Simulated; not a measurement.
# NdB6, PBE: a self-consistent calculation at fixed positions

Program: an electronic-structure code (development build), plane waves with its own PAW datasets. The cell matches entry 2311004 of the Crystallography Open Database, at 1.010 times its volume per atom.

## Input

Lengths are in Å, energies in eV and positions fractional. Keys for the starting density, mixing and convergence are left out.

```yaml
crystal:
  lattice:
    - [4.14191732, 0.0, 0.0]
    - [0.0, 4.14191732, 0.0]
    - [0.0, 0.0, 4.14191732]
  atoms:
    - { symbol: Nd, position: [0.0, 0.0, 0.0], spin: 3.0 }
    - { symbol: B, position: [0.207, 0.5, 0.5], spin: 0.0 }
    - { symbol: B, position: [0.5, 0.207, 0.5], spin: 0.0 }
    - { symbol: B, position: [0.793, 0.5, 0.5], spin: 0.0 }
    - { symbol: B, position: [0.5, 0.793, 0.5], spin: 0.0 }
    - { symbol: B, position: [0.5, 0.5, 0.207], spin: 0.0 }
    - { symbol: B, position: [0.5, 0.5, 0.793], spin: 0.0 }
kpoints:
  mp_grid: { grid: [4, 4, 4], shift: [0.0, 0.0, 0.0] }
magnetization:
  spin_polarized: true
scf:
  occupations: { method: fermi_dirac, width: 0.0434 }
hamiltonian:
  pseudopotentials: { kind: paw }
  xc: pbe
basis:
  ecutwfc: 420
```

## Result

- Free energy: -8269.9284 eV per cell, -1181.4183 eV per atom (its zero depends on the PAW datasets)
- Energy extrapolated to zero smearing: -8269.9149 eV per cell
- Valence electrons: 32
- k-points at the start of the run: 36 (the crystal's symmetry wasn't imposed)
- Spin: collinear
- Total spin moment of the cell: about 3.4 μB

Electrons near each atom are the smooth valence density's integral over a sphere (radii in Å: Nd 1.40, B 1.15). The spheres may overlap, only waves up to 11 Å⁻¹ are summed, and the values aren't ionic charges. The spin moments are the program's own, from other spheres that don't overlap.

| Atom | Electrons | Spin moment, μB |
|---|---|---|
| Nd 1 | 11.51 | 3.33 |
| B 2 | 3.67 | 0.00 |
| B 3 | 3.67 | 0.00 |
| B 4 | 3.67 | 0.00 |
| B 5 | 3.67 | 0.00 |
| B 6 | 3.67 | 0.00 |
| B 7 | 3.67 | 0.00 |

Long-wave Fourier components of the smooth valence density, as its integral over the cell times exp(-iG·r), in electrons:

| h k l | d, Å | Re | Im |
|---|---|---|---|
| 0 0 1 | 4.142 | 1.95 | 0.00 |
| 0 1 0 | 4.142 | 1.95 | 0.00 |
| 1 0 0 | 4.142 | 1.95 | 0.00 |
| 0 1 1 | 2.929 | 7.67 | 0.00 |
| 0 1 -1 | 2.929 | 7.67 | 0.00 |
| 1 0 1 | 2.929 | 7.67 | 0.00 |
| 1 0 -1 | 2.929 | 7.67 | 0.00 |
| 1 1 0 | 2.929 | 7.67 | 0.00 |
| 1 -1 0 | 2.929 | 7.67 | 0.00 |
| 1 1 1 | 2.391 | 6.29 | 0.00 |
| 1 1 -1 | 2.391 | 6.29 | 0.00 |
| 1 -1 1 | 2.391 | 6.29 | 0.00 |
| 1 -1 -1 | 2.391 | 6.29 | 0.00 |
| 0 0 2 | 2.071 | 4.94 | 0.00 |

This state isn't known to be the ground state. An open f shell has many self-consistent states, and a run often ends in a higher one.
